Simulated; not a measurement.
# K2F6RhNa, PBE: a self-consistent calculation at fixed positions

Program: an electronic-structure code (development build), plane waves with its own PAW datasets. The cell matches entry 1539957 of the Crystallography Open Database, at 0.998 times its volume per atom.

## Input

Lengths are in Å, energies in eV and positions fractional. Keys for the starting density, mixing and convergence are left out.

```yaml
crystal:
  lattice:
    - [0.0, 4.177489, 4.177489]
    - [4.177489, 0.0, 4.177489]
    - [4.177489, 4.177489, 0.0]
  atoms:
    - { symbol: K, position: [0.25, 0.25, 0.25] }
    - { symbol: K, position: [0.75, 0.75, 0.75] }
    - { symbol: F, position: [0.762, 0.238, 0.238] }
    - { symbol: F, position: [0.238, 0.762, 0.238] }
    - { symbol: F, position: [0.238, 0.762, 0.762] }
    - { symbol: F, position: [0.762, 0.238, 0.762] }
    - { symbol: F, position: [0.238, 0.238, 0.762] }
    - { symbol: F, position: [0.762, 0.762, 0.238] }
    - { symbol: Rh, position: [0.0, 0.0, 0.0] }
    - { symbol: Na, position: [0.5, 0.5, 0.5] }
kpoints:
  mp_grid: { grid: [4, 4, 4], shift: [0.0, 0.0, 0.0] }
magnetization:
  spin_polarized: false
scf:
  occupations: { method: fermi_dirac, width: 0.022 }
  lower_state_search: "off"
hamiltonian:
  pseudopotentials: { kind: paw }
  xc: pbe
basis:
  ecutwfc: 420
```

## Result

- Free energy: -15822.1902 eV per cell, -1582.2190 eV per atom (its zero depends on the PAW datasets)
- Energy extrapolated to zero smearing: -15822.1902 eV per cell
- Valence electrons: 86
- k-points at the start of the run: 8
- Spin: not polarised

Electrons near each atom are the smooth valence density's integral over a sphere (radii in Å: K 1.40, F 0.96, Rh 1.40, Na 1.40). The spheres may overlap, only waves up to 11 Å⁻¹ are summed, and the values aren't ionic charges.

| Atom | Electrons |
|---|---|
| K 1 | 7.81 |
| K 2 | 7.81 |
| F 3 | 6.71 |
| F 4 | 6.71 |
| F 5 | 6.71 |
| F 6 | 6.71 |
| F 7 | 6.71 |
| F 8 | 6.71 |
| Rh 9 | 16.65 |
| Na 10 | 8.62 |

Long-wave Fourier components of the smooth valence density, as its integral over the cell times exp(-iG·r), in electrons:

| h k l | d, Å | Re | Im |
|---|---|---|---|
| 0 0 1 | 4.824 | 8.92 | 0.00 |
| 0 1 0 | 4.824 | 8.92 | 0.00 |
| 1 0 0 | 4.824 | 8.92 | 0.00 |
| 1 1 1 | 4.824 | 8.92 | 0.00 |
| 0 1 1 | 4.178 | 20.2 | 0.00 |
| 1 0 1 | 4.178 | 20.2 | 0.00 |
| 1 1 0 | 4.178 | 20.2 | 0.00 |
| 0 1 -1 | 2.954 | 16.3 | 0.00 |
| 1 0 -1 | 2.954 | 16.3 | 0.00 |
| 1 1 2 | 2.954 | 16.3 | 0.00 |
| 1 -1 0 | 2.954 | 16.3 | 0.00 |
| 1 2 1 | 2.954 | 16.3 | 0.00 |
| 2 1 1 | 2.954 | 16.3 | 0.00 |
| 0 1 2 | 2.519 | 2.11 | 0.00 |

This state isn't known to be the ground state.
